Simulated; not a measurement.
# AuAgCs2Cl6, r2SCAN: a self-consistent calculation at fixed positions

Program: an electronic-structure code (development build), plane waves with its own PAW datasets. The cell is disordered. It was generated, and needn't be a real material. It carries a charge of -2 e.

## Input

Lengths are in Å, energies in eV and positions fractional. Keys for the starting density, mixing and convergence are left out.

```yaml
crystal:
  lattice:
    - [8.305302, -0.659161, 0.911431]
    - [1.187976, 5.820043, 0.038441]
    - [0.593527, 0.393337, 7.068078]
  atoms:
    - { symbol: Au, position: [0.101708, 0.730258, 0.482132] }
    - { symbol: Ag, position: [0.756676, 0.934956, 0.394121] }
    - { symbol: Cs, position: [0.28319, 0.221044, 0.18999] }
    - { symbol: Cs, position: [0.887667, 0.309291, 0.831219] }
    - { symbol: Cl, position: [0.405828, 0.722409, 0.925339] }
    - { symbol: Cl, position: [0.483096, 0.675311, 0.29408] }
    - { symbol: Cl, position: [0.536758, 0.499424, 0.622288] }
    - { symbol: Cl, position: [0.535683, 0.073245, 0.742344] }
    - { symbol: Cl, position: [0.001623, 0.775645, 0.06991] }
    - { symbol: Cl, position: [0.679037, 0.833594, 0.003694] }
kpoints:
  mp_grid: { grid: [3, 3, 3], shift: [0.5, 0.0, 0.5] }
magnetization:
  spin_polarized: false
scf:
  occupations: { method: fermi_dirac }
  lower_state_search: "off"
hamiltonian:
  pseudopotentials: { kind: paw }
  xc: r2scan
total_charge: -2
basis:
  ecutwfc: 500
```

## Result

- Free energy: -38635.2915 eV per cell, -3863.5291 eV per atom (its zero depends on the PAW datasets)
- Energy extrapolated to zero smearing: -38635.2011 eV per cell
- Valence electrons: 100
- k-points at the start of the run: 14
- Spin: not polarised

Electrons near each atom are the smooth valence density's integral over a sphere (radii in Å: Au 1.40, Ag 1.40, Cs 1.40, Cl 1.28). The spheres may overlap, only waves up to 11 Å⁻¹ are summed, and the values aren't ionic charges.

| Atom | Electrons |
|---|---|
| Au 1 | 17.78 |
| Ag 2 | 17.78 |
| Cs 3 | 6.71 |
| Cs 4 | 6.71 |
| Cl 5 | 6.23 |
| Cl 6 | 6.19 |
| Cl 7 | 6.18 |
| Cl 8 | 6.20 |
| Cl 9 | 6.21 |
| Cl 10 | 6.28 |

Long-wave Fourier components of the smooth valence density, as the integral over the cell of the density times exp(-iG·r), in electrons:

| h k l | d, Å | Re | Im |
|---|---|---|---|
| 1 0 0 | 8.184 | -1.50 | 9.09 |
| 0 0 1 | 6.968 | -13.9 | -8.39 |
| 0 1 0 | 5.887 | 11.8 | 31.0 |
| 1 0 1 | 5.848 | -9.01 | -7.42 |
| 1 1 0 | 5.048 | 1.72 | 23.6 |
| 1 0 -1 | 4.891 | -6.58 | 2.97 |
| 0 1 1 | 4.626 | 8.84 | -20.3 |
| 1 -1 0 | 4.548 | -0.07 | 9.62 |
| 1 1 1 | 4.436 | 2.51 | -16.2 |
| 0 1 -1 | 4.377 | -14.8 | -2.78 |
| 2 0 0 | 4.092 | 2.84 | -8.63 |
| 1 -1 1 | 3.911 | 8.29 | -11.1 |
| 2 0 1 | 3.842 | 3.93 | 31.2 |
| 1 1 -1 | 3.811 | -19.4 | -27.8 |

This state isn't known to be the ground state.
